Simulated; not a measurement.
# Se4VMo2, r2SCAN +U: a self-consistent calculation at fixed positions

Program: an electronic-structure code (development build), plane waves with its own PAW datasets. The cell is a known structure type with other elements put in, then strained and with its atoms displaced. It was generated, and needn't be a real material.

## Input

Lengths are in Å, energies in eV and positions fractional. Keys for the starting density, mixing and convergence are left out.

```yaml
crystal:
  lattice:
    - [0.00827, 3.36821, 0.00015]
    - [6.249769, 0.015204, 0.019569]
    - [-2.828712, 1.676991, -6.1507]
  atoms:
    - { symbol: Se, position: [0.357138, 0.997561, 0.288908] }
    - { symbol: Se, position: [0.647564, 0.987873, 0.714229] }
    - { symbol: V, position: [0.061226, 0.960389, 0.010644] }
    - { symbol: Se, position: [0.970889, 0.430603, 0.18625] }
    - { symbol: Se, position: [0.087465, 0.588767, 0.812318] }
    - { symbol: Mo, position: [0.192308, 0.705488, 0.500215] }
    - { symbol: Mo, position: [0.759378, 0.326615, 0.509614] }
kpoints:
  mp_grid: { grid: [6, 3, 3], shift: [0.5, 0.5, 0.0] }
magnetization:
  spin_polarized: false
scf:
  occupations: { method: cold, width: 0.0366 }
  lower_state_search: "off"
hamiltonian:
  pseudopotentials: { kind: paw }
  xc: r2scan
  hubbard:
    projectors: all-electron-ortho-atomic
    sites:
      - { species: Mo, l: d, u_eff: 0.84 }
      - { species: V, l: d, u_eff: 4.24 }
basis:
  ecutwfc: 500
```

## Result

- Free energy: -34760.6241 eV per cell, -4965.8034 eV per atom (its zero depends on the PAW datasets)
- Energy extrapolated to zero smearing: -34760.6239 eV per cell
- Valence electrons: 105
- k-points at the start of the run: 27
- Spin: not polarised

Electrons near each atom are the smooth valence density's integral over a sphere (radii in Å: Se 1.40, V 1.40, Mo 1.40). The spheres may overlap, only waves up to 11 Å⁻¹ are summed, and the values aren't ionic charges.

| Atom | Electrons |
|---|---|
| Se 1 | 15.39 |
| Se 2 | 15.42 |
| V 3 | 12.55 |
| Se 4 | 15.19 |
| Se 5 | 15.46 |
| Mo 6 | 12.87 |
| Mo 7 | 12.65 |

Eigenvalues of the Hubbard occupation matrices (for one spin):

- V 3 3d: 0.12 0.16 0.22 0.63 0.87
- Mo 6 4d: 0.41 0.46 0.51 0.61 0.66
- Mo 7 4d: 0.37 0.43 0.56 0.61 0.66

Long-wave Fourier components of the smooth valence density, as its integral over the cell times exp(-iG·r), in electrons:

| h k l | d, Å | Re | Im |
|---|---|---|---|
| 0 0 1 | 6.142 | -7.95 | 0.08 |
| 0 1 0 | 5.668 | 5.69 | 6.47 |
| 0 1 -1 | 5.469 | 15.6 | 2.41 |
| 0 1 1 | 3.496 | -8.65 | 1.57 |
| 0 1 -2 | 3.356 | 3.98 | 0.68 |
| 1 0 0 | 3.248 | 18.6 | -6.51 |
| 1 0 1 | 3.248 | 5.10 | -6.81 |
| 0 2 -1 | 3.122 | 2.50 | 3.82 |
| 0 0 2 | 3.071 | -11.2 | -1.87 |
| 1 1 0 | 2.970 | -6.58 | 2.50 |
| 1 -1 1 | 2.958 | 1.31 | -0.43 |
| 0 2 0 | 2.834 | 29.0 | 6.50 |
| 0 2 -2 | 2.734 | -42.5 | 6.68 |
| 1 1 1 | 2.696 | -34.3 | 2.49 |

This state isn't known to be the ground state.
